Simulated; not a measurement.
# As2Mn2Yb, r2SCAN: a self-consistent calculation at fixed positions

Program: an electronic-structure code (development build), plane waves with its own PAW datasets. The cell is strained, with displaced atoms. It was generated, and needn't be a real material.

## Input

Lengths are in Å, energies in eV and positions fractional. Keys for the starting density, mixing and convergence are left out.

```yaml
crystal:
  lattice:
    - [2.231994, 3.786227, -0.049413]
    - [-2.10534, 3.713103, 0.008625]
    - [-0.095641, -0.038806, 7.047352]
  atoms:
    - { symbol: As, position: [0.337968, 0.360699, 0.288293], spin: 0.0 }
    - { symbol: As, position: [0.644612, 0.683602, 0.737413], spin: 0.0 }
    - { symbol: Mn, position: [0.348076, 0.325089, 0.627734], spin: 4.5 }
    - { symbol: Mn, position: [0.656086, 0.650976, 0.37627], spin: -4.5 }
    - { symbol: Yb, position: [0.998235, 0.985506, 0.973518], spin: 1.0 }
kpoints:
  mp_grid: { grid: [5, 5, 3], shift: [0.5, 0.0, 0.5] }
magnetization:
  spin_polarized: true
scf:
  occupations: { method: fermi_dirac, width: 0.0187 }
hamiltonian:
  pseudopotentials: { kind: paw }
  xc: r2scan
basis:
  ecutwfc: 500
```

## Result

- Free energy: -31346.9714 eV per cell, -6269.3943 eV per atom (its zero depends on the PAW datasets)
- Energy extrapolated to zero smearing: -31346.9712 eV per cell
- Valence electrons: 84
- k-points at the start of the run: 38
- Spin: collinear
- Total spin moment of the cell: about 0.0 μB

Electrons near each atom are the smooth valence density's integral over a sphere (radii in Å: As 1.40, Mn 1.40, Yb 1.40). The spheres may overlap, only waves up to 11 Å⁻¹ are summed, and the values aren't ionic charges. The spin moments are the program's own, from other spheres that don't overlap.

| Atom | Electrons | Spin moment, μB |
|---|---|---|
| As 1 | 14.34 | 0.01 |
| As 2 | 14.33 | 0.00 |
| Mn 3 | 14.18 | 3.89 |
| Mn 4 | 14.12 | -3.94 |
| Yb 5 | 21.96 | 0.07 |

Long-wave Fourier components of the smooth valence density, as its integral over the cell times exp(-iG·r), in electrons:

| h k l | d, Å | Re | Im |
|---|---|---|---|
| 0 0 1 | 7.045 | -2.19 | 4.24 |
| 1 0 0 | 3.808 | -7.98 | -0.36 |
| 1 1 0 | 3.748 | -0.20 | 2.09 |
| 0 1 0 | 3.699 | -5.70 | 2.44 |
| 0 0 2 | 3.523 | -4.18 | 9.32 |
| 1 0 -1 | 3.391 | 32.8 | -0.04 |
| 1 1 -1 | 3.323 | 19.5 | 0.47 |
| 1 0 1 | 3.311 | 23.1 | 2.93 |
| 0 1 1 | 3.299 | 22.1 | 9.32 |
| 1 1 1 | 3.295 | 29.4 | 0.75 |
| 0 1 -1 | 3.251 | 31.6 | -2.90 |
| 1 0 -2 | 2.624 | 35.1 | -3.51 |
| 1 1 -2 | 2.580 | 9.60 | -4.00 |
| 0 1 2 | 2.574 | 11.0 | 1.24 |

This state isn't known to be the ground state.
